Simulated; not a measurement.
# Dy2Ge2Ti2, PBE with spin-orbit coupling: a self-consistent calculation at fixed positions

Program: an electronic-structure code (development build), plane waves with its own PAW datasets. The cell is a known structure type with other elements put in, at an estimated volume. It was generated, and needn't be a real material.

## Input

Lengths are in Å, energies in eV and positions fractional. Keys for the starting density, mixing and convergence are left out.

```yaml
crystal:
  lattice:
    - [4.032542, 0.0, 0.0]
    - [0.0, 4.032542, 0.0]
    - [0.0, 0.0, 7.5813]
  atoms:
    - { symbol: Dy, position: [0.25, 0.25, 0.657], spin: 5, spin_axis: [0.92167, 0.00691, -0.38792] }
    - { symbol: Dy, position: [0.75, 0.75, 0.343], spin: 5, spin_axis: [0.92167, 0.00691, -0.38792] }
    - { symbol: Ge, position: [0.25, 0.25, 0.254] }
    - { symbol: Ge, position: [0.75, 0.75, 0.746] }
    - { symbol: Ti, position: [0.75, 0.25, 0.0], spin: 1, spin_axis: [0.92167, 0.00691, -0.38792] }
    - { symbol: Ti, position: [0.25, 0.75, 0.0], spin: 1, spin_axis: [0.92167, 0.00691, -0.38792] }
kpoints:
  mp_grid: { grid: [5, 5, 3], shift: [0.5, 0.5, 0.5] }
magnetization:
  noncollinear: true
  spin_orbit: true
scf:
  occupations: { method: cold, width: 0.1176 }
hamiltonian:
  pseudopotentials: { kind: paw_fr }
  xc: pbe
basis:
  ecutwfc: 420
```

## Result

- Free energy: -34828.1718 eV per cell, -5804.6953 eV per atom (its zero depends on the PAW datasets)
- Energy extrapolated to zero smearing: -34828.1712 eV per cell
- Valence electrons: 92
- k-points at the start of the run: 38
- Spin: spinor wavefunctions
- Total spin moment of the cell: about (1.3, -8.8, -0.1) μB

Electrons near each atom are the smooth valence density's integral over a sphere (radii in Å: Dy 1.40, Ge 1.40, Ti 1.40). The spheres may overlap, only waves up to 11 Å⁻¹ are summed, and the values aren't ionic charges. The spin moments are the program's own, under a smooth weight round each atom that overlaps its neighbours', so an atom can show some of a neighbour's spin and they needn't add up to the total.

| Atom | Electrons | Spin moment (x, y, z), μB |
|---|---|---|
| Dy 1 | 17.82 | 0.68, -4.50, -0.03 |
| Dy 2 | 17.82 | 0.68, -4.50, -0.03 |
| Ge 3 | 13.15 | 0.00, 0.00, 0.00 |
| Ge 4 | 13.15 | 0.00, 0.00, 0.00 |
| Ti 5 | 10.89 | -0.05, 0.33, 0.00 |
| Ti 6 | 10.89 | -0.05, 0.33, 0.00 |

Long-wave Fourier components of the smooth valence density, as its integral over the cell times exp(-iG·r), in electrons:

| h k l | d, Å | Re | Im |
|---|---|---|---|
| 0 0 1 | 7.581 | 1.13 | 0.00 |
| 0 0 2 | 3.791 | -16.2 | 0.00 |
| 0 1 1 | 3.560 | 2.15 | 0.00 |
| 0 1 -1 | 3.560 | -2.15 | 0.00 |
| 1 0 1 | 3.560 | 2.16 | 0.00 |
| 1 0 -1 | 3.560 | -2.16 | 0.00 |
| 1 1 0 | 2.851 | -29.2 | 0.00 |
| 1 -1 0 | 2.851 | 29.2 | 0.00 |
| 0 1 2 | 2.762 | -20.6 | 0.00 |
| 0 1 -2 | 2.762 | 20.6 | 0.00 |
| 1 0 2 | 2.762 | -20.6 | 0.00 |
| 1 0 -2 | 2.762 | 20.6 | 0.00 |
| 1 1 1 | 2.669 | 26.2 | 0.00 |
| 1 1 -1 | 2.669 | 26.2 | 0.00 |

This state isn't known to be the ground state. An open f shell has many self-consistent states, and a run often ends in a higher one.
